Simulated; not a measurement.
# Mg2Pb3Li4F6Zn, a composed functional: a self-consistent calculation at fixed positions

Program: an electronic-structure code (development build), plane waves with its own PAW datasets. The cell is a stack of two films. It was generated, and needn't be a real material.

## Input

Lengths are in Å, energies in eV and positions fractional. Keys for the starting density, mixing and convergence are left out.

```yaml
crystal:
  lattice:
    - [4.981463, 0.000738, 0.044868]
    - [2.49137, 4.268543, -0.003541]
    - [0.115186, -0.077, 12.731784]
  atoms:
    - { symbol: Mg, position: [0.36185, 0.451786, 0.025805] }
    - { symbol: Mg, position: [0.7176, 0.788761, 0.300572] }
    - { symbol: Pb, position: [0.027931, 0.160772, 0.159401] }
    - { symbol: Pb, position: [0.357865, 0.484597, 0.463054] }
    - { symbol: Li, position: [0.675313, 0.824344, 0.097449] }
    - { symbol: Li, position: [0.061393, 0.118505, 0.384578] }
    - { symbol: Li, position: [0.345471, 0.470293, 0.257094] }
    - { symbol: Li, position: [0.694468, 0.78049, 0.517557] }
    - { symbol: Pb, position: [0.735379, 0.565574, 0.918737] }
    - { symbol: F, position: [0.703017, 0.906812, 0.616331] }
    - { symbol: F, position: [0.382766, 0.500472, 0.622849] }
    - { symbol: F, position: [0.127128, 0.162528, 0.618436] }
    - { symbol: F, position: [0.111251, 0.483958, 0.803553] }
    - { symbol: F, position: [0.441895, 0.832789, 0.811125] }
    - { symbol: F, position: [0.710695, 0.21991, 0.818829] }
    - { symbol: Zn, position: [0.388386, 0.16693, 0.706244] }
kpoints:
  mp_grid: { grid: [4, 4, 2], shift: [0.0, 0.5, 0.5] }
magnetization:
  spin_polarized: false
scf:
  occupations: { method: gaussian, width: 0.0265 }
  lower_state_search: "off"
hamiltonian:
  pseudopotentials: { kind: paw }
  xc: { exchange: r2scan, correlation: pbe }
basis:
  ecutwfc: 500
```

## Result

- Free energy: -48614.5998 eV per cell, -3038.4125 eV per atom (its zero depends on the PAW datasets)
- Energy extrapolated to zero smearing: -48614.5985 eV per cell
- Valence electrons: 128
- k-points at the start of the run: 16
- Spin: not polarised

Electrons near each atom are the smooth valence density's integral over a sphere (radii in Å: Mg 1.40, Pb 1.40, Li 1.40, F 0.96, Zn 1.40). The spheres may overlap, only waves up to 11 Å⁻¹ are summed, and the values aren't ionic charges.

| Atom | Electrons |
|---|---|
| Mg 1 | 8.86 |
| Mg 2 | 8.82 |
| Pb 3 | 12.09 |
| Pb 4 | 12.05 |
| Li 5 | 2.82 |
| Li 6 | 2.61 |
| Li 7 | 2.68 |
| Li 8 | 5.35 |
| Pb 9 | 12.19 |
| F 10 | 6.89 |
| F 11 | 6.76 |
| F 12 | 6.79 |
| F 13 | 6.74 |
| F 14 | 6.80 |
| F 15 | 6.70 |
| Zn 16 | 12.56 |

Long-wave Fourier components of the smooth valence density, as its integral over the cell times exp(-iG·r), in electrons:

| h k l | d, Å | Re | Im |
|---|---|---|---|
| 0 0 1 | 12.729 | -1.08 | 20.1 |
| 0 0 2 | 6.365 | -8.27 | -5.22 |
| 1 1 0 | 4.303 | -12.7 | 2.39 |
| 1 0 0 | 4.301 | -17.0 | -5.60 |
| 0 1 0 | 4.268 | -13.0 | -9.43 |
| 0 0 3 | 4.243 | -2.30 | 2.23 |
| 1 0 1 | 4.102 | 11.8 | -4.63 |
| 1 1 1 | 4.088 | -0.09 | -23.6 |
| 1 1 -1 | 4.065 | 7.33 | -4.83 |
| 0 1 -1 | 4.061 | -15.7 | 0.81 |
| 1 0 -1 | 4.048 | 0.97 | 25.3 |
| 0 1 1 | 4.032 | -0.12 | -3.84 |
| 1 0 2 | 3.600 | -19.8 | -6.58 |
| 1 1 2 | 3.580 | 18.1 | 8.12 |

This state isn't known to be the ground state.
